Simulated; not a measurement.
# Sm2O12C6H6, PBEsol: a self-consistent calculation at fixed positions

Program: an electronic-structure code (development build), plane waves with its own PAW datasets. The cell is strained, with displaced atoms. It was generated, and needn't be a real material.

## Input

Lengths are in Å, energies in eV and positions fractional. Keys for the starting density, mixing and convergence are left out.

```yaml
crystal:
  lattice:
    - [5.465259, 3.097249, 5.378115]
    - [-5.20851, 2.987329, 1.154498]
    - [-0.106142, -6.319379, 1.519757]
  atoms:
    - { symbol: Sm, position: [0.431738, 0.44107, 0.427684], spin: 5.0 }
    - { symbol: Sm, position: [0.912682, 0.91988, 0.918379], spin: 5.0 }
    - { symbol: O, position: [0.48321, 0.08457, 0.490123] }
    - { symbol: O, position: [0.992876, 0.580945, 0.978364] }
    - { symbol: O, position: [0.484031, 0.474271, 0.079264] }
    - { symbol: O, position: [0.979768, 0.974163, 0.582332] }
    - { symbol: O, position: [0.280712, 0.695955, 0.689556] }
    - { symbol: O, position: [0.782232, 0.175023, 0.18135] }
    - { symbol: O, position: [0.123868, 0.362931, 0.117998] }
    - { symbol: O, position: [0.634694, 0.886386, 0.636872] }
    - { symbol: O, position: [0.121396, 0.132195, 0.376201] }
    - { symbol: O, position: [0.631668, 0.621992, 0.872971] }
    - { symbol: O, position: [0.256742, 0.985792, 0.009917] }
    - { symbol: O, position: [0.768825, 0.500231, 0.49833] }
    - { symbol: C, position: [0.116526, 0.595196, 0.116119] }
    - { symbol: C, position: [0.621378, 0.079438, 0.622347] }
    - { symbol: C, position: [0.116246, 0.126028, 0.587096] }
    - { symbol: C, position: [0.608234, 0.615765, 0.088966] }
    - { symbol: C, position: [0.347671, 0.887402, 0.897995] }
    - { symbol: C, position: [0.856932, 0.373074, 0.370105] }
    - { symbol: H, position: [0.223098, 0.747963, 0.230746] }
    - { symbol: H, position: [0.728044, 0.247878, 0.734306] }
    - { symbol: H, position: [0.232254, 0.239592, 0.748406] }
    - { symbol: H, position: [0.74068, 0.740172, 0.249943] }
    - { symbol: H, position: [0.483956, 0.99333, 0.97172] }
    - { symbol: H, position: [0.981693, 0.459366, 0.460982] }
kpoints:
  mp_grid: { grid: [3, 4, 4], shift: [0.5, 0.5, 0.5] }
magnetization:
  spin_polarized: true
scf:
  occupations: { method: fermi_dirac }
hamiltonian:
  pseudopotentials: { kind: paw }
  xc: pbesol
basis:
  ecutwfc: 420
```

## Result

- Free energy: -24594.7309 eV per cell, -945.9512 eV per atom (its zero depends on the PAW datasets)
- Energy extrapolated to zero smearing: -24594.4873 eV per cell
- Valence electrons: 134
- k-points at the start of the run: 24
- Spin: collinear
- Total spin moment of the cell: about 10.0 μB

Electrons near each atom are the smooth valence density's integral over a sphere (radii in Å: Sm 1.40, O 0.95, C 1.06, H 0.66). The spheres may overlap, only waves up to 11 Å⁻¹ are summed, and the values aren't ionic charges. The spin moments are the program's own, from other spheres that don't overlap.

| Atom | Electrons | Spin moment, μB |
|---|---|---|
| Sm 1 | 13.50 | 5.03 |
| Sm 2 | 13.54 | 4.98 |
| O 3 | 5.88 | -0.02 |
| O 4 | 6.10 | -0.01 |
| O 5 | 6.14 | -0.01 |
| O 6 | 5.93 | -0.01 |
| O 7 | 5.96 | -0.02 |
| O 8 | 6.06 | -0.01 |
| O 9 | 5.74 | -0.04 |
| O 10 | 5.99 | -0.01 |
| O 11 | 5.75 | -0.02 |
| O 12 | 5.71 | -0.04 |
| O 13 | 5.96 | -0.02 |
| O 14 | 5.82 | -0.03 |
| C 15 | 5.61 | 0.00 |
| C 16 | 5.61 | 0.00 |
| C 17 | 5.17 | 0.00 |
| C 18 | 5.50 | 0.00 |
| C 19 | 5.81 | 0.00 |
| C 20 | 5.73 | 0.00 |
| H 21 | 1.06 | 0.00 |
| H 22 | 1.01 | 0.00 |
| H 23 | 0.91 | 0.00 |
| H 24 | 0.82 | 0.00 |
| H 25 | 0.97 | 0.00 |
| H 26 | 1.09 | 0.00 |

Long-wave Fourier components of the smooth valence density, as its integral over the cell times exp(-iG·r), in electrons:

| h k l | d, Å | Re | Im |
|---|---|---|---|
| 1 0 0 | 7.406 | 0.51 | 1.56 |
| 1 0 -1 | 5.500 | 21.2 | -0.49 |
| 0 0 1 | 5.476 | 0.69 | 1.04 |
| 1 -1 0 | 5.293 | 20.0 | 1.26 |
| 0 1 -1 | 5.292 | 22.2 | -0.61 |
| 0 1 0 | 5.105 | 0.47 | 1.05 |
| 1 -1 1 | 4.403 | -0.53 | -0.14 |
| 1 1 -1 | 4.214 | 1.34 | 2.28 |
| 2 0 -1 | 3.801 | -1.89 | 0.67 |
| 2 -1 0 | 3.793 | -1.64 | 2.84 |
| 1 0 1 | 3.776 | 8.33 | -1.29 |
| 2 0 0 | 3.703 | 9.40 | 0.51 |
| 1 1 0 | 3.592 | 9.99 | -0.06 |
| 1 -1 -1 | 3.399 | -0.86 | -0.22 |

This state isn't known to be the ground state. An open f shell has many self-consistent states, and a run often ends in a higher one.
